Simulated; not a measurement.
# Br4Zn8N3Pt, PBE: a self-consistent calculation at fixed positions

Program: an electronic-structure code (development build), plane waves with its own PAW datasets. The cell is a crystal's, with a point defect. It was generated, and needn't be a real material.

## Input

Lengths are in Å, energies in eV and positions fractional. Keys for the starting density, mixing and convergence are left out.

```yaml
crystal:
  lattice:
    - [6.198444, 0.01792, -0.019022]
    - [0.022032, 7.664615, 0.068398]
    - [-0.018631, 0.054486, 6.04]
  atoms:
    - { symbol: Br, position: [0.433331, 0.369689, 0.387592] }
    - { symbol: Br, position: [0.577747, 0.60901, 0.833662] }
    - { symbol: Br, position: [0.08825, 0.877988, 0.867319] }
    - { symbol: Br, position: [0.940495, 0.118448, 0.374849] }
    - { symbol: Zn, position: [0.657179, 0.671172, 0.308167] }
    - { symbol: Zn, position: [0.367328, 0.355532, 0.842744] }
    - { symbol: Zn, position: [0.89391, 0.211649, 0.812479] }
    - { symbol: Zn, position: [0.134361, 0.807138, 0.370327] }
    - { symbol: Zn, position: [0.432702, 0.956688, 0.614375] }
    - { symbol: Zn, position: [0.497521, 0.051338, 0.172851] }
    - { symbol: Zn, position: [0.010697, 0.49219, 0.187981] }
    - { symbol: Zn, position: [0.958097, 0.525884, 0.654103] }
    - { symbol: "N", position: [0.423183, 0.856751, 0.375198] }
    - { symbol: Pt, position: [0.55394, 0.118623, 0.856787] }
    - { symbol: "N", position: [0.082893, 0.361619, 0.882669] }
    - { symbol: "N", position: [0.950321, 0.624525, 0.355232] }
kpoints:
  mp_grid: { grid: [3, 3, 3], shift: [0.5, 0.5, 0.5] }
magnetization:
  spin_polarized: false
scf:
  occupations: { method: fermi_dirac }
  lower_state_search: "off"
hamiltonian:
  pseudopotentials: { kind: paw }
  xc: pbe
basis:
  ecutwfc: 420
```

## Result

- Free energy: -51355.2624 eV per cell, -3209.7039 eV per atom (its zero depends on the PAW datasets)
- Energy extrapolated to zero smearing: -51355.1914 eV per cell
- Valence electrons: 157
- k-points at the start of the run: 14
- Spin: not polarised

Electrons near each atom are the smooth valence density's integral over a sphere (radii in Å: Br 1.40, Zn 1.40, N 1.02, Pt 1.40). The spheres may overlap, only waves up to 11 Å⁻¹ are summed, and the values aren't ionic charges.

| Atom | Electrons |
|---|---|
| Br 1 | 6.08 |
| Br 2 | 6.13 |
| Br 3 | 6.06 |
| Br 4 | 6.09 |
| Zn 5 | 11.50 |
| Zn 6 | 12.28 |
| Zn 7 | 12.17 |
| Zn 8 | 12.00 |
| Zn 9 | 12.73 |
| Zn 10 | 12.16 |
| Zn 11 | 12.53 |
| Zn 12 | 11.49 |
| N 13 | 5.13 |
| Pt 14 | 17.92 |
| N 15 | 5.08 |
| N 16 | 5.47 |

Long-wave Fourier components of the smooth valence density, as its integral over the cell times exp(-iG·r), in electrons:

| h k l | d, Å | Re | Im |
|---|---|---|---|
| 0 1 0 | 7.664 | 2.42 | -7.03 |
| 1 0 0 | 6.198 | -7.83 | -1.23 |
| 0 0 1 | 6.039 | -0.71 | 7.57 |
| 1 1 0 | 4.833 | -29.4 | 2.78 |
| 1 -1 0 | 4.806 | -35.1 | -12.4 |
| 0 1 1 | 4.785 | 30.3 | -22.6 |
| 0 1 -1 | 4.702 | -28.6 | -30.4 |
| 1 0 -1 | 4.339 | -7.15 | 9.18 |
| 1 0 1 | 4.312 | -7.39 | -2.56 |
| 0 2 0 | 3.832 | 11.4 | -8.88 |
| 1 -1 -1 | 3.790 | 8.44 | 10.9 |
| 1 1 1 | 3.785 | -9.30 | 18.8 |
| 1 1 -1 | 3.762 | 2.16 | 10.5 |
| 1 -1 1 | 3.731 | -4.92 | 4.25 |

This state isn't known to be the ground state.
